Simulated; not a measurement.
# Tl4Se4, PBE: a self-consistent calculation at fixed positions

Program: an electronic-structure code (development build), plane waves with its own PAW datasets. The cell is a known structure type with other elements put in, then strained and with its atoms displaced. It was generated, and needn't be a real material.

## Input

Lengths are in Å, energies in eV and positions fractional. Keys for the starting density, mixing and convergence are left out.

```yaml
crystal:
  lattice:
    - [-3.941694, 3.916907, 3.448538]
    - [4.043187, -3.989602, 3.647983]
    - [3.821915, 3.869823, -3.531773]
  atoms:
    - { symbol: Tl, position: [0.774073, 0.216561, 0.505163] }
    - { symbol: Tl, position: [0.224612, 0.708812, 0.475203] }
    - { symbol: Tl, position: [0.306776, 0.288397, 0.022627] }
    - { symbol: Tl, position: [0.740979, 0.752978, 0.971973] }
    - { symbol: Se, position: [0.68514, 0.206788, 0.815005] }
    - { symbol: Se, position: [0.177839, 0.331022, 0.500419] }
    - { symbol: Se, position: [0.254205, 0.813828, 0.141467] }
    - { symbol: Se, position: [0.841632, 0.702809, 0.496685] }
kpoints:
  mp_grid: { grid: [4, 4, 4], shift: [0.5, 0.0, 0.0] }
magnetization:
  spin_polarized: false
scf:
  occupations: { method: fermi_dirac }
  lower_state_search: "off"
hamiltonian:
  pseudopotentials: { kind: paw }
  xc: pbe
basis:
  ecutwfc: 420
```

## Result

- Free energy: -67652.8533 eV per cell, -8456.6067 eV per atom (its zero depends on the PAW datasets)
- Energy extrapolated to zero smearing: -67652.8506 eV per cell
- Valence electrons: 116
- k-points at the start of the run: 32
- Spin: not polarised

Electrons near each atom are the smooth valence density's integral over a sphere (radii in Å: Tl 1.40, Se 1.40). The spheres may overlap, only waves up to 11 Å⁻¹ are summed, and the values aren't ionic charges.

| Atom | Electrons |
|---|---|
| Tl 1 | 11.54 |
| Tl 2 | 11.47 |
| Tl 3 | 11.16 |
| Tl 4 | 11.18 |
| Se 5 | 15.19 |
| Se 6 | 15.12 |
| Se 7 | 15.00 |
| Se 8 | 14.98 |

Long-wave Fourier components of the smooth valence density, as its integral over the cell times exp(-iG·r), in electrons:

| h k l | d, Å | Re | Im |
|---|---|---|---|
| 1 -1 0 | 5.616 | -9.32 | -2.04 |
| 0 0 1 | 5.449 | -13.7 | 0.81 |
| 0 1 0 | 5.342 | -4.44 | 0.84 |
| 0 1 -1 | 5.296 | -7.31 | 1.90 |
| 1 0 -1 | 5.193 | 3.96 | 2.25 |
| 1 0 0 | 5.190 | 6.81 | -1.31 |
| 1 -1 -1 | 3.930 | 8.67 | -7.25 |
| 1 -1 1 | 3.891 | 3.60 | -9.48 |
| 1 1 -1 | 3.547 | 14.1 | -2.62 |
| 1 -2 0 | 3.221 | -32.9 | -5.83 |
| 1 -2 1 | 3.200 | 37.4 | 8.06 |
| 0 1 1 | 3.134 | 28.6 | 1.61 |
| 2 -1 -1 | 3.132 | -38.8 | -5.34 |
| 2 -1 0 | 3.122 | 16.0 | 2.28 |

This state isn't known to be the ground state.
